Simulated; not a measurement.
# Zn4F7Be, a composed functional: a self-consistent calculation at fixed positions

Program: an electronic-structure code (development build), plane waves with its own PAW datasets. The cell is a crystal's, with a point defect. It was generated, and needn't be a real material.

## Input

Lengths are in Å, energies in eV and positions fractional. Keys for the starting density, mixing and convergence are left out.

```yaml
crystal:
  lattice:
    - [4.695142, -0.030538, 0.026149]
    - [-0.030538, 4.698124, 0.151774]
    - [0.034842, 0.20223, 6.359244]
  atoms:
    - { symbol: Zn, position: [0.022323, 0.984828, 0.020438] }
    - { symbol: Zn, position: [0.996066, 0.015986, 0.481227] }
    - { symbol: Zn, position: [0.493838, 0.514235, 0.2335] }
    - { symbol: Zn, position: [0.510214, 0.520698, 0.745497] }
    - { symbol: F, position: [0.296352, 0.291309, 0.023604] }
    - { symbol: F, position: [0.297352, 0.284257, 0.489667] }
    - { symbol: F, position: [0.194838, 0.809983, 0.261475] }
    - { symbol: F, position: [0.196812, 0.820447, 0.750795] }
    - { symbol: F, position: [0.70835, 0.685692, 0.996509] }
    - { symbol: F, position: [0.672209, 0.69665, 0.475929] }
    - { symbol: Be, position: [0.798822, 0.212827, 0.247473] }
    - { symbol: F, position: [0.789993, 0.205769, 0.760042] }
kpoints:
  mp_grid: { grid: [4, 4, 3], shift: [0.5, 0.0, 0.0] }
magnetization:
  spin_polarized: false
scf:
  occupations: { method: methfessel_paxton, width: 0.1914 }
  lower_state_search: "off"
hamiltonian:
  pseudopotentials: { kind: paw }
  xc:
    exchange: { pbe: { weight: 1.0, kappa: 0.69, mu: 0.2289 } }
    correlation: pbe
basis:
  ecutwfc: 420
```

## Result

- Free energy: -19036.0016 eV per cell, -1586.3335 eV per atom (its zero depends on the PAW datasets)
- Energy extrapolated to zero smearing: -19035.9984 eV per cell
- Valence electrons: 99
- k-points at the start of the run: 24
- Spin: not polarised

Electrons near each atom are the smooth valence density's integral over a sphere (radii in Å: Zn 1.40, F 0.96, Be 1.31). The spheres may overlap, only waves up to 11 Å⁻¹ are summed, and the values aren't ionic charges.

| Atom | Electrons |
|---|---|
| Zn 1 | 11.82 |
| Zn 2 | 11.74 |
| Zn 3 | 11.92 |
| Zn 4 | 11.39 |
| F 5 | 6.73 |
| F 6 | 6.72 |
| F 7 | 6.77 |
| F 8 | 6.71 |
| F 9 | 6.74 |
| F 10 | 6.72 |
| Be 11 | 2.13 |
| F 12 | 6.69 |

Long-wave Fourier components of the smooth valence density, as its integral over the cell times exp(-iG·r), in electrons:

| h k l | d, Å | Re | Im |
|---|---|---|---|
| 0 0 1 | 6.349 | 0.74 | 0.29 |
| 1 0 0 | 4.695 | -2.17 | -5.85 |
| 0 1 0 | 4.691 | -0.40 | 5.83 |
| 0 1 1 | 3.894 | 2.73 | 1.21 |
| 1 0 1 | 3.796 | -6.04 | -0.64 |
| 1 0 -1 | 3.754 | 6.95 | 0.21 |
| 0 1 -1 | 3.662 | -5.48 | 1.08 |
| 1 -1 0 | 3.341 | 43.7 | -4.37 |
| 1 1 0 | 3.296 | 34.5 | -5.79 |
| 0 0 2 | 3.175 | 4.13 | 0.22 |
| 1 -1 -1 | 3.003 | 2.33 | 4.26 |
| 1 1 1 | 2.991 | 1.55 | 5.02 |
| 1 -1 1 | 2.912 | -1.33 | -11.8 |
| 1 1 -1 | 2.864 | -1.21 | -2.92 |

This state isn't known to be the ground state.
